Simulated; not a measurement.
# KErTe2, PBE +U: a self-consistent calculation at fixed positions

Program: an electronic-structure code (development build), plane waves with its own PAW datasets. The cell is strained, with displaced atoms. It was generated, and needn't be a real material.

## Input

Lengths are in Å, energies in eV and positions fractional. Keys for the starting density, mixing and convergence are left out.

```yaml
crystal:
  lattice:
    - [2.273739, 3.938637, -0.012994]
    - [-2.290555, 3.948345, -0.008715]
    - [-0.002244, -2.651983, 8.374342]
  atoms:
    - { symbol: K, position: [0.46278, 0.48162, 0.511338] }
    - { symbol: Er, position: [0.946605, 0.045016, 0.073155], spin: 3.0 }
    - { symbol: Te, position: [0.303646, 0.197104, 0.767042] }
    - { symbol: Te, position: [0.689823, 0.826125, 0.253298] }
kpoints:
  mp_grid: { grid: [5, 5, 2], shift: [0.5, 0.5, 0.0] }
magnetization:
  spin_polarized: true
scf:
  occupations: { method: fermi_dirac }
hamiltonian:
  pseudopotentials: { kind: paw }
  xc: pbe
  hubbard:
    projectors: all-electron-ortho-atomic
    sites: [{ species: Er, l: f, u_eff: 6.45 }]
basis:
  ecutwfc: 420
```

## Result

- Free energy: -27588.2036 eV per cell, -6897.0509 eV per atom (its zero depends on the PAW datasets)
- Energy extrapolated to zero smearing: -27588.1496 eV per cell
- Valence electrons: 63
- k-points at the start of the run: 26
- Spin: collinear
- Total spin moment of the cell: about 2.7 μB

Electrons near each atom are the smooth valence density's integral over a sphere (radii in Å: K 1.40, Er 1.40, Te 1.40). The spheres may overlap, only waves up to 11 Å⁻¹ are summed, and the values aren't ionic charges. The spin moments are the program's own, from other spheres that don't overlap.

| Atom | Electrons | Spin moment, μB |
|---|---|---|
| K 1 | 7.88 | 0.00 |
| Er 2 | 19.74 | 2.67 |
| Te 3 | 14.06 | -0.01 |
| Te 4 | 14.29 | -0.01 |

Eigenvalues of the Hubbard occupation matrices (spin up; spin down):

- Er 2 4f: 1.00 1.00 1.00 1.00 1.00 1.00 1.00; 0.00 0.00 0.34 1.00 1.00 1.00 1.00

Long-wave Fourier components of the smooth valence density, as its integral over the cell times exp(-iG·r), in electrons:

| h k l | d, Å | Re | Im |
|---|---|---|---|
| 0 0 1 | 8.367 | 11.5 | -8.45 |
| 0 0 2 | 4.184 | -7.05 | -11.4 |
| 0 1 0 | 3.909 | 18.9 | -5.96 |
| 1 1 -1 | 3.899 | 6.70 | 5.53 |
| 1 0 0 | 3.893 | 1.58 | 3.93 |
| 0 1 -1 | 3.776 | 1.73 | 4.21 |
| 1 0 -1 | 3.767 | -4.16 | 11.7 |
| 1 1 0 | 3.756 | -0.48 | 4.11 |
| 1 1 -2 | 3.347 | 33.9 | 16.8 |
| 0 1 1 | 3.346 | 36.0 | -12.8 |
| 1 0 1 | 3.332 | 39.5 | -1.78 |
| 0 1 -2 | 3.110 | -2.38 | 6.90 |
| 1 0 -2 | 3.108 | 4.80 | 12.8 |
| 1 1 1 | 3.093 | 8.57 | -7.19 |

This state isn't known to be the ground state. An open f shell has many self-consistent states, and a run often ends in a higher one.
